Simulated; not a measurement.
# Zr8O16, PBE +U: a self-consistent calculation at fixed positions

Program: an electronic-structure code (development build), plane waves with its own PAW datasets. The cell is a crystal's, with a point defect. It was generated, and needn't be a real material.

## Input

Lengths are in Å, energies in eV and positions fractional. Keys for the starting density, mixing and convergence are left out.

```yaml
crystal:
  lattice:
    - [0.0, 5.13455404, 5.13455404]
    - [5.13455404, 0.0, 5.13455404]
    - [5.13455404, 5.13455404, 0.0]
  atoms:
    - { symbol: Zr, position: [0.00594152, 0.00594152, 0.00594152] }
    - { symbol: Zr, position: [0.00594152, 0.00594152, 0.48217544] }
    - { symbol: Zr, position: [0.00594152, 0.48217544, 0.00594152] }
    - { symbol: Zr, position: [0.0, 0.5, 0.5] }
    - { symbol: Zr, position: [0.48217544, 0.00594152, 0.00594152] }
    - { symbol: Zr, position: [0.5, 0.0, 0.5] }
    - { symbol: Zr, position: [0.5, 0.5, 0.0] }
    - { symbol: Zr, position: [0.5, 0.5, 0.5] }
    - { symbol: O, position: [0.125, 0.125, 0.125] }
    - { symbol: O, position: [0.125, 0.125, 0.625] }
    - { symbol: O, position: [0.125, 0.625, 0.125] }
    - { symbol: O, position: [0.125, 0.625, 0.625] }
    - { symbol: O, position: [0.625, 0.125, 0.125] }
    - { symbol: O, position: [0.625, 0.125, 0.625] }
    - { symbol: O, position: [0.625, 0.625, 0.125] }
    - { symbol: O, position: [0.625, 0.625, 0.625] }
    - { symbol: O, position: [0.375, 0.375, 0.375] }
    - { symbol: O, position: [0.375, 0.375, 0.875] }
    - { symbol: O, position: [0.375, 0.875, 0.375] }
    - { symbol: O, position: [0.375, 0.875, 0.875] }
    - { symbol: O, position: [0.875, 0.375, 0.375] }
    - { symbol: O, position: [0.875, 0.375, 0.875] }
    - { symbol: O, position: [0.875, 0.875, 0.375] }
    - { symbol: O, position: [0.875, 0.875, 0.875], spin: 1.0 }
kpoints:
  mp_grid: { grid: [3, 3, 3], shift: [0.0, 0.0, 0.0] }
magnetization:
  spin_polarized: true
scf:
  occupations: { method: fermi_dirac }
hamiltonian:
  pseudopotentials: { kind: paw }
  xc: pbe
  hubbard:
    projectors: all-electron-ortho-atomic
    sites: [{ species: O, l: p, u_eff: 6.08 }]
basis:
  ecutwfc: 420
total_charge: 1
```

## Result

- Free energy: -42561.8248 eV per cell, -1773.4094 eV per atom (its zero depends on the PAW datasets)
- Energy extrapolated to zero smearing: -42561.8244 eV per cell
- Valence electrons: 191
- k-points at the start of the run: 14 (the crystal's symmetry wasn't imposed)
- Spin: collinear
- Total spin moment of the cell: about 1.0 μB

Electrons near each atom are the smooth valence density's integral over a sphere (radii in Å: Zr 1.40, O 0.95). The spheres may overlap, only waves up to 11 Å⁻¹ are summed, and the values aren't ionic charges. The spin moments are the program's own, from other spheres that don't overlap.

| Atom | Electrons | Spin moment, μB |
|---|---|---|
| Zr 1 | 9.94 | 0.00 |
| Zr 2 | 9.94 | 0.00 |
| Zr 3 | 9.94 | 0.00 |
| Zr 4 | 9.90 | 0.00 |
| Zr 5 | 9.94 | 0.00 |
| Zr 6 | 9.90 | 0.00 |
| Zr 7 | 9.90 | 0.00 |
| Zr 8 | 9.90 | 0.00 |
| O 9 | 5.94 | 0.01 |
| O 10 | 5.84 | 0.00 |
| O 11 | 5.82 | 0.09 |
| O 12 | 5.84 | 0.00 |
| O 13 | 5.84 | 0.00 |
| O 14 | 5.82 | 0.09 |
| O 15 | 5.84 | 0.00 |
| O 16 | 5.85 | 0.00 |
| O 17 | 5.85 | 0.02 |
| O 18 | 5.86 | 0.00 |
| O 19 | 5.86 | 0.00 |
| O 20 | 5.86 | 0.00 |
| O 21 | 5.86 | 0.00 |
| O 22 | 5.86 | 0.00 |
| O 23 | 5.86 | 0.00 |
| O 24 | 5.57 | 0.76 |

Long-wave Fourier components of the smooth valence density, as its integral over the cell times exp(-iG·r), in electrons:

| h k l | d, Å | Re | Im |
|---|---|---|---|
| 0 0 1 | 5.929 | -0.14 | -2.17 |
| 0 1 0 | 5.929 | -0.14 | -2.17 |
| 1 0 0 | 5.929 | -0.14 | -2.17 |
| 1 1 1 | 5.929 | 0.14 | -2.17 |
| 0 1 1 | 5.135 | 0.00 | -2.78 |
| 1 0 1 | 5.135 | 0.00 | -2.63 |
| 1 1 0 | 5.135 | 0.00 | -2.78 |
| 0 1 -1 | 3.631 | -0.05 | 0.00 |
| 1 0 -1 | 3.631 | -0.22 | 0.00 |
| 1 1 2 | 3.631 | 0.05 | 0.00 |
| 1 2 1 | 3.631 | 0.22 | 0.00 |
| 1 -1 0 | 3.631 | -0.05 | 0.00 |
| 2 1 1 | 3.631 | 0.05 | 0.00 |
| 0 1 2 | 3.096 | 0.03 | -0.62 |

This state isn't known to be the ground state.
